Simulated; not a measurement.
# S4Cu2Al2, PBE: a self-consistent calculation at fixed positions

Program: an electronic-structure code (development build), plane waves with its own PAW datasets. The cell is a known structure type with other elements put in, then strained and with its atoms displaced. It was generated, and needn't be a real material.

## Input

Lengths are in Å, energies in eV and positions fractional. Keys for the starting density, mixing and convergence are left out.

```yaml
crystal:
  lattice:
    - [-0.002155, 5.347553, -0.002396]
    - [5.341685, -0.002155, -0.001802]
    - [2.671517, 2.675028, -5.202942]
  atoms:
    - { symbol: S, position: [0.386206, 0.431436, 0.735932] }
    - { symbol: S, position: [0.636962, 0.122757, 0.213858] }
    - { symbol: S, position: [0.833041, 0.841465, 0.79755] }
    - { symbol: S, position: [0.123086, 0.608395, 0.281299] }
    - { symbol: Cu, position: [0.981232, 0.949196, 0.027636] }
    - { symbol: Cu, position: [0.741624, 0.214771, 0.505317] }
    - { symbol: Al, position: [0.55693, 0.533368, 0.971432] }
    - { symbol: Al, position: [0.26474, 0.80253, 0.470324] }
kpoints:
  mp_grid: { grid: [4, 4, 4], shift: [0.5, 0.0, 0.5] }
magnetization:
  spin_polarized: false
scf:
  occupations: { method: gaussian, width: 0.0644 }
  lower_state_search: "off"
hamiltonian:
  pseudopotentials: { kind: paw }
  xc: pbe
basis:
  ecutwfc: 420
```

## Result

- Free energy: -17937.1840 eV per cell, -2242.1480 eV per atom (its zero depends on the PAW datasets)
- Energy extrapolated to zero smearing: -17937.1840 eV per cell
- Valence electrons: 68
- k-points at the start of the run: 32
- Spin: not polarised

Electrons near each atom are the smooth valence density's integral over a sphere (radii in Å: S 1.32, Cu 1.40, Al 1.40). The spheres may overlap, only waves up to 11 Å⁻¹ are summed, and the values aren't ionic charges.

| Atom | Electrons |
|---|---|
| S 1 | 5.43 |
| S 2 | 5.66 |
| S 3 | 5.83 |
| S 4 | 5.51 |
| Cu 5 | 18.84 |
| Cu 6 | 18.54 |
| Al 7 | 3.09 |
| Al 8 | 2.48 |

Long-wave Fourier components of the smooth valence density, as the integral over the cell of the density times exp(-iG·r), in electrons:

| h k l | d, Å | Re | Im |
|---|---|---|---|
| 0 0 1 | 5.201 | 0.86 | -2.38 |
| 1 0 1 | 4.758 | 14.8 | -15.0 |
| 1 0 0 | 4.754 | 13.5 | 19.1 |
| 0 1 1 | 4.753 | 12.4 | 16.2 |
| 0 1 0 | 4.750 | 16.8 | -7.90 |
| 1 -1 0 | 3.781 | -0.16 | 1.04 |
| 1 1 1 | 3.778 | 0.05 | 1.01 |
| 1 -1 1 | 3.058 | 29.1 | 2.46 |
| 1 1 2 | 3.058 | 29.2 | -6.35 |
| 1 -1 -1 | 3.058 | 31.2 | -13.3 |
| 1 1 0 | 3.055 | 27.9 | 20.1 |
| 1 0 2 | 2.910 | 14.5 | 12.9 |
| 0 1 2 | 2.909 | 14.6 | -15.3 |
| 1 0 -1 | 2.908 | 15.0 | -7.22 |

This state isn't known to be the ground state.
